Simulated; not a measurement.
# N4Be4Ca2, r2SCAN: a self-consistent calculation at fixed positions

Program: an electronic-structure code (development build), plane waves with its own PAW datasets. The cell is strained, with displaced atoms. It was generated, and needn't be a real material.

## Input

Lengths are in Å, energies in eV and positions fractional. Keys for the starting density, mixing and convergence are left out.

```yaml
crystal:
  lattice:
    - [-3.057661, 2.587392, 3.519935]
    - [2.734253, -2.64949, 3.308693]
    - [2.942702, 2.53453, -3.570135]
  atoms:
    - { symbol: "N", position: [0.286567, 0.766895, 0.125798] }
    - { symbol: "N", position: [0.829564, 0.658109, 0.513513] }
    - { symbol: "N", position: [0.650742, 0.180924, 0.841689] }
    - { symbol: "N", position: [0.187086, 0.369004, 0.513674] }
    - { symbol: Be, position: [0.852605, 0.347102, 0.226429] }
    - { symbol: Be, position: [0.396027, 0.120182, 0.523425] }
    - { symbol: Be, position: [0.156708, 0.63115, 0.772893] }
    - { symbol: Be, position: [0.615033, 0.940089, 0.506796] }
    - { symbol: Ca, position: [0.276313, 0.260133, 0.014511] }
    - { symbol: Ca, position: [0.786596, 0.769985, 0.009573] }
kpoints:
  mp_grid: { grid: [5, 4, 5], shift: [0.5, 0.0, 0.0] }
magnetization:
  spin_polarized: false
scf:
  occupations: { method: fermi_dirac }
  lower_state_search: "off"
hamiltonian:
  pseudopotentials: { kind: paw }
  xc: r2scan
basis:
  ecutwfc: 500
```

## Result

- Free energy: -5563.5592 eV per cell, -556.3559 eV per atom (its zero depends on the PAW datasets)
- Energy extrapolated to zero smearing: -5563.5592 eV per cell
- Valence electrons: 48
- k-points at the start of the run: 51
- Spin: not polarised

Electrons near each atom are the smooth valence density's integral over a sphere (radii in Å: N 1.02, Be 1.31, Ca 1.40). The spheres may overlap, only waves up to 11 Å⁻¹ are summed, and the values aren't ionic charges.

| Atom | Electrons |
|---|---|
| N 1 | 5.28 |
| N 2 | 5.00 |
| N 3 | 5.43 |
| N 4 | 5.13 |
| Be 5 | 4.57 |
| Be 6 | 4.49 |
| Be 7 | 5.11 |
| Be 8 | 4.05 |
| Ca 9 | 8.66 |
| Ca 10 | 8.64 |

Long-wave Fourier components of the smooth valence density, as the integral over the cell of the density times exp(-iG·r), in electrons:

| h k l | d, Å | Re | Im |
|---|---|---|---|
| 1 0 -1 | 4.565 | 0.88 | 0.32 |
| 0 1 0 | 4.161 | -2.28 | 0.46 |
| 0 1 -1 | 4.134 | 0.56 | -0.10 |
| 1 0 0 | 4.048 | 0.27 | -1.02 |
| 1 -1 0 | 3.880 | 6.61 | -1.50 |
| 0 0 1 | 3.714 | 8.67 | 0.42 |
| 1 1 -1 | 3.403 | 6.18 | 4.17 |
| 1 -1 -1 | 2.827 | 2.72 | -0.19 |
| 2 0 -1 | 2.621 | -12.7 | 1.29 |
| 1 1 -2 | 2.612 | -13.7 | 1.60 |
| 1 -1 1 | 2.559 | 4.06 | -2.06 |
| 0 2 -1 | 2.500 | -14.6 | -0.33 |
| 2 -1 -1 | 2.423 | -6.54 | -0.77 |
| 1 1 0 | 2.417 | -10.5 | 5.10 |

This state isn't known to be the ground state.
